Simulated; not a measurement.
# Pt4Si4Yb2B, a composed functional: a self-consistent calculation at fixed positions

Program: an electronic-structure code (development build), plane waves with its own PAW datasets. The cell is a crystal's, with a point defect. It was generated, and needn't be a real material.

## Input

Lengths are in Å, energies in eV and positions fractional. Keys for the starting density, mixing and convergence are left out.

```yaml
crystal:
  lattice:
    - [-2.092996, 2.029936, 4.811554]
    - [4.096118, -0.014603, -0.031312]
    - [2.063789, 6.120316, -4.836395]
  atoms:
    - { symbol: Pt, position: [0.113788, 0.226166, 0.631034] }
    - { symbol: Pt, position: [0.630372, 0.280643, 0.110963] }
    - { symbol: Pt, position: [0.390332, 0.74852, 0.896025] }
    - { symbol: Pt, position: [0.8795, 0.757902, 0.364699] }
    - { symbol: Si, position: [0.058831, 0.383277, 0.308303] }
    - { symbol: Si, position: [0.536634, 0.370904, 0.799387] }
    - { symbol: Si, position: [0.427714, 0.639644, 0.195323] }
    - { symbol: Si, position: [0.925387, 0.598829, 0.699612] }
    - { symbol: Yb, position: [0.012558, 0.982676, 0.002259] }
    - { symbol: Yb, position: [0.510749, 0.991383, 0.50814] }
    - { symbol: B, position: [0.685394, 0.092976, 0.792486] }
kpoints:
  mp_grid: { grid: [4, 5, 3], shift: [0.0, 0.0, 0.0] }
magnetization:
  spin_polarized: false
scf:
  occupations: { method: methfessel_paxton, width: 0.028 }
  lower_state_search: "off"
hamiltonian:
  pseudopotentials: { kind: paw }
  xc: { exchange: rpw86, correlation: vwn5 }
basis:
  ecutwfc: 420
```

## Result

- Free energy: -81476.9559 eV per cell, -7406.9960 eV per atom (its zero depends on the PAW datasets)
- Energy extrapolated to zero smearing: -81476.9559 eV per cell
- Valence electrons: 139
- k-points at the start of the run: 31
- Spin: not polarised

Electrons near each atom are the smooth valence density's integral over a sphere (radii in Å: Pt 1.40, Si 1.40, Yb 1.40, B 1.15). The spheres may overlap, only waves up to 11 Å⁻¹ are summed, and the values aren't ionic charges.

| Atom | Electrons |
|---|---|
| Pt 1 | 17.48 |
| Pt 2 | 17.47 |
| Pt 3 | 17.68 |
| Pt 4 | 17.42 |
| Si 5 | 4.22 |
| Si 6 | 4.97 |
| Si 7 | 4.16 |
| Si 8 | 4.08 |
| Yb 9 | 22.38 |
| Yb 10 | 22.28 |
| B 11 | 3.77 |

Long-wave Fourier components of the smooth valence density, as its integral over the cell times exp(-iG·r), in electrons:

| h k l | d, Å | Re | Im |
|---|---|---|---|
| 0 0 1 | 7.519 | 4.29 | 2.62 |
| 1 0 0 | 5.019 | -0.61 | 3.51 |
| 1 0 -1 | 4.802 | -15.4 | 0.89 |
| 1 -1 -1 | 3.789 | 32.6 | -3.05 |
| 0 0 2 | 3.760 | 32.4 | -1.73 |
| 0 1 0 | 3.746 | 33.1 | 2.14 |
| 1 0 1 | 3.743 | 26.4 | -4.19 |
| 1 -1 0 | 3.612 | 1.33 | -0.90 |
| 0 1 1 | 3.574 | 1.41 | 5.90 |
| 1 0 -2 | 3.483 | -4.32 | -2.43 |
| 1 -1 -2 | 3.193 | -0.71 | -0.64 |
| 0 1 -1 | 3.169 | -6.91 | -2.57 |
| 1 -1 1 | 2.899 | -6.91 | -6.49 |
| 0 1 2 | 2.878 | -6.18 | 3.11 |

This state isn't known to be the ground state.
